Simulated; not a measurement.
# Se4Tl2In2, HSE06: a self-consistent calculation at fixed positions

Program: an electronic-structure code (development build), plane waves with its own PAW datasets. The cell is a known structure type with other elements put in, then strained and with its atoms displaced. It was generated, and needn't be a real material.

## Input

Lengths are in Å, energies in eV and positions fractional. Keys for the starting density, mixing and convergence are left out.

```yaml
crystal:
  lattice:
    - [3.927812, 0.008186, -0.003957]
    - [-1.956817, 3.375881, 0.001316]
    - [-0.015373, -0.00297, 15.465698]
  atoms:
    - { symbol: Se, position: [0.351756, 0.695441, 0.594036] }
    - { symbol: Se, position: [0.652905, 0.330109, 0.095583] }
    - { symbol: Se, position: [0.3585, 0.688522, 0.902769] }
    - { symbol: Se, position: [0.672559, 0.310544, 0.405535] }
    - { symbol: Tl, position: [0.322386, 0.667205, 0.246397] }
    - { symbol: Tl, position: [0.625271, 0.312045, 0.755633] }
    - { symbol: In, position: [0.988121, 0.987277, 0.005486] }
    - { symbol: In, position: [0.003816, 0.003655, 0.501393] }
kpoints:
  mp_grid: { grid: [3, 3, 1], shift: [0, 0, 0] }
magnetization:
  spin_polarized: false
scf:
  occupations: { method: fermi_dirac }
hamiltonian:
  pseudopotentials: { kind: paw }
  xc: hse06
basis:
  ecutwfc: 420
```

## Result

The hybrid ran on the mesh above. Its free energy and density were then corrected to a 5×5×2 mesh, by adding the change that a PBE run showed between the two meshes.

- Free energy: -55984.9420 eV per cell, -6998.1177 eV per atom (its zero depends on the PAW datasets)
- Valence electrons: 116
- k-points at the start of the run: 5
- Spin: not polarised

Electrons near each atom are the smooth valence density's integral over a sphere (radii in Å: Se 1.40, Tl 1.40, In 1.40). The spheres may overlap, only waves up to 11 Å⁻¹ are summed, and the values aren't ionic charges.

| Atom | Electrons |
|---|---|
| Se 1 | 15.10 |
| Se 2 | 15.14 |
| Se 3 | 15.07 |
| Se 4 | 15.09 |
| Tl 5 | 11.17 |
| Tl 6 | 11.18 |
| In 7 | 11.44 |
| In 8 | 11.47 |

Long-wave Fourier components of the smooth valence density, as the integral over the cell of the density times exp(-iG·r), in electrons:

| h k l | d, Å | Re | Im |
|---|---|---|---|
| 0 0 1 | 15.466 | 0.46 | -0.22 |
| 0 0 2 | 7.733 | 22.2 | -0.54 |
| 0 0 3 | 5.155 | -2.89 | -0.82 |
| 0 0 4 | 3.866 | -1.92 | -2.44 |
| 1 0 0 | 3.402 | -19.2 | 0.43 |
| 1 -1 0 | 3.390 | -15.9 | -0.22 |
| 0 1 0 | 3.380 | -8.79 | 0.77 |
| 1 0 -1 | 3.324 | -10.8 | 4.05 |
| 1 0 1 | 3.321 | 7.74 | -2.97 |
| 1 -1 -1 | 3.312 | 11.3 | -2.51 |
| 1 -1 1 | 3.310 | -6.16 | 0.34 |
| 0 1 -1 | 3.302 | 8.74 | -0.58 |
| 0 1 1 | 3.302 | -12.0 | 2.58 |
| 1 0 -2 | 3.116 | 15.9 | 2.59 |

This state isn't known to be the ground state.
